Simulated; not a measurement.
# PtF6Co, PBE +U: a self-consistent calculation at fixed positions

Program: an electronic-structure code (development build), plane waves with its own PAW datasets. The cell is a known structure type with other elements put in, then strained and with its atoms displaced. It was generated, and needn't be a real material.

## Input

Lengths are in Å, energies in eV and positions fractional. Keys for the starting density, mixing and convergence are left out.

```yaml
crystal:
  lattice:
    - [2.540725, 4.362183, 0.023124]
    - [-2.485188, 4.330119, -0.024849]
    - [0.025864, -2.898355, 4.700252]
  atoms:
    - { symbol: Pt, position: [0.003758, 0.001044, 0.990779] }
    - { symbol: F, position: [0.226163, 0.627878, 0.715977] }
    - { symbol: F, position: [0.887908, 0.209264, 0.73612] }
    - { symbol: F, position: [0.650829, 0.874515, 0.748679] }
    - { symbol: F, position: [0.778784, 0.348069, 0.258903] }
    - { symbol: F, position: [0.149051, 0.757745, 0.263529] }
    - { symbol: F, position: [0.376758, 0.151405, 0.285799] }
    - { symbol: Co, position: [0.470816, 0.486305, 0.476989] }
kpoints:
  mp_grid: { grid: [4, 5, 4], shift: [0.5, 0.0, 0.5] }
magnetization:
  spin_polarized: true
scf:
  occupations: { method: fermi_dirac, width: 0.0463 }
hamiltonian:
  pseudopotentials: { kind: paw }
  xc: pbe
  hubbard:
    projectors: all-electron-ortho-atomic
    sites: [{ species: Co, l: d, u: 7.79, j: 0.73 }]
basis:
  ecutwfc: 420
```

## Result

- Free energy: -22492.4525 eV per cell, -2811.5566 eV per atom (its zero depends on the PAW datasets)
- Energy extrapolated to zero smearing: -22492.4525 eV per cell
- Valence electrons: 77
- k-points at the start of the run: 40
- Spin: collinear
- Total spin moment of the cell: about 3.0 μB

Electrons near each atom are the smooth valence density's integral over a sphere (radii in Å: Pt 1.40, F 0.96, Co 1.39). The spheres may overlap, only waves up to 11 Å⁻¹ are summed, and the values aren't ionic charges. The spin moments are the program's own, from other spheres that don't overlap.

| Atom | Electrons | Spin moment, μB |
|---|---|---|
| Pt 1 | 17.58 | 0.04 |
| F 2 | 6.76 | 0.02 |
| F 3 | 6.77 | 0.01 |
| F 4 | 6.73 | 0.01 |
| F 5 | 6.75 | 0.02 |
| F 6 | 6.75 | 0.02 |
| F 7 | 6.83 | 0.03 |
| Co 8 | 17.43 | 2.38 |

Eigenvalues of the Hubbard occupation matrices (spin up; spin down):

- Co 8 3d: 0.98 0.98 1.00 1.00 1.00; 0.03 0.07 0.10 0.99 1.00

Long-wave Fourier components of the smooth valence density, as the integral over the cell of the density times exp(-iG·r), in electrons:

| h k l | d, Å | Re | Im |
|---|---|---|---|
| 0 0 1 | 4.699 | -4.61 | -1.29 |
| 1 0 0 | 4.197 | 1.85 | -3.22 |
| 1 1 -1 | 4.154 | 0.94 | -3.03 |
| 0 1 0 | 4.117 | 1.17 | -2.32 |
| 0 1 -1 | 3.715 | 32.2 | -2.60 |
| 1 1 0 | 3.698 | 31.1 | 5.59 |
| 1 0 -1 | 3.690 | 31.6 | -0.07 |
| 1 0 1 | 2.767 | 15.9 | 7.15 |
| 1 1 -2 | 2.738 | 15.5 | -0.22 |
| 0 1 1 | 2.710 | 15.6 | 4.76 |
| 2 1 -1 | 2.524 | 6.81 | 3.71 |
| 1 -1 0 | 2.513 | 7.34 | 3.01 |
| 1 2 -1 | 2.496 | 6.25 | 1.79 |
| 0 1 -2 | 2.380 | -5.82 | -0.12 |

This state isn't known to be the ground state.
